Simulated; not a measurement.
# NEr3Al, PBE +U: a self-consistent calculation at fixed positions

Program: an electronic-structure code (development build), plane waves with its own PAW datasets. The cell is a known structure type with other elements put in, then strained and with its atoms displaced. It was generated, and needn't be a real material.

## Input

Lengths are in Å, energies in eV and positions fractional. Keys for the starting density, mixing and convergence are left out.

```yaml
crystal:
  lattice:
    - [4.56512, 0.069341, 0.020172]
    - [0.069341, 4.479996, 0.037088]
    - [0.020172, 0.037088, 4.580203]
  atoms:
    - { symbol: "N", position: [0.495911, 0.541961, 0.475636] }
    - { symbol: Er, position: [0.495579, 0.543458, 0.018386], spin: 3.0 }
    - { symbol: Er, position: [0.012196, 0.512126, 0.53266], spin: -3.0 }
    - { symbol: Er, position: [0.526211, 0.009069, 0.562567], spin: 3.0 }
    - { symbol: Al, position: [0.029906, 0.987054, 0.994785] }
kpoints:
  mp_grid: { grid: [4, 4, 4], shift: [0.0, 0.5, 0.0] }
magnetization:
  spin_polarized: true
scf:
  occupations: { method: gaussian, width: 0.2713 }
hamiltonian:
  pseudopotentials: { kind: paw }
  xc: pbe
  hubbard:
    projectors: all-electron-ortho-atomic
    sites: [{ species: Er, l: f, u: 4.14, j: 0.98 }]
basis:
  ecutwfc: 420
```

## Result

- Free energy: -37188.4454 eV per cell, -7437.6891 eV per atom (its zero depends on the PAW datasets)
- Energy extrapolated to zero smearing: -37188.3973 eV per cell
- Valence electrons: 74
- k-points at the start of the run: 32
- Spin: collinear
- Total spin moment of the cell: about 3.0 μB

Electrons near each atom are the smooth valence density's integral over a sphere (radii in Å: N 1.02, Er 1.40, Al 1.40). The spheres may overlap, only waves up to 11 Å⁻¹ are summed, and the values aren't ionic charges. The spin moments are the program's own, from other spheres that don't overlap.

| Atom | Electrons | Spin moment, μB |
|---|---|---|
| N 1 | 5.07 | -0.01 |
| Er 2 | 20.19 | 2.93 |
| Er 3 | 20.10 | -2.94 |
| Er 4 | 20.17 | 2.94 |
| Al 5 | 2.15 | -0.01 |

Long-wave Fourier components of the smooth valence density, as its integral over the cell times exp(-iG·r), in electrons:

| h k l | d, Å | Re | Im |
|---|---|---|---|
| 0 0 1 | 4.580 | -18.8 | 7.85 |
| 1 0 0 | 4.563 | -20.3 | 0.63 |
| 0 1 0 | 4.478 | -19.6 | 6.40 |
| 1 0 1 | 3.246 | -12.4 | -1.88 |
| 1 1 0 | 3.246 | -10.7 | 1.00 |
| 0 1 1 | 3.228 | -8.68 | 7.78 |
| 1 0 -1 | 3.219 | -10.8 | -1.33 |
| 0 1 -1 | 3.176 | -10.0 | -2.14 |
| 1 -1 0 | 3.148 | -11.3 | 6.84 |
| 1 1 1 | 2.671 | 32.7 | -16.7 |
| 1 1 -1 | 2.626 | 36.1 | 2.38 |
| 1 -1 -1 | 2.601 | 34.0 | 11.0 |
| 1 -1 1 | 2.588 | 34.0 | -7.81 |
| 0 0 2 | 2.290 | 32.7 | -14.6 |

This state isn't known to be the ground state. An open f shell has many self-consistent states, and a run often ends in a higher one.
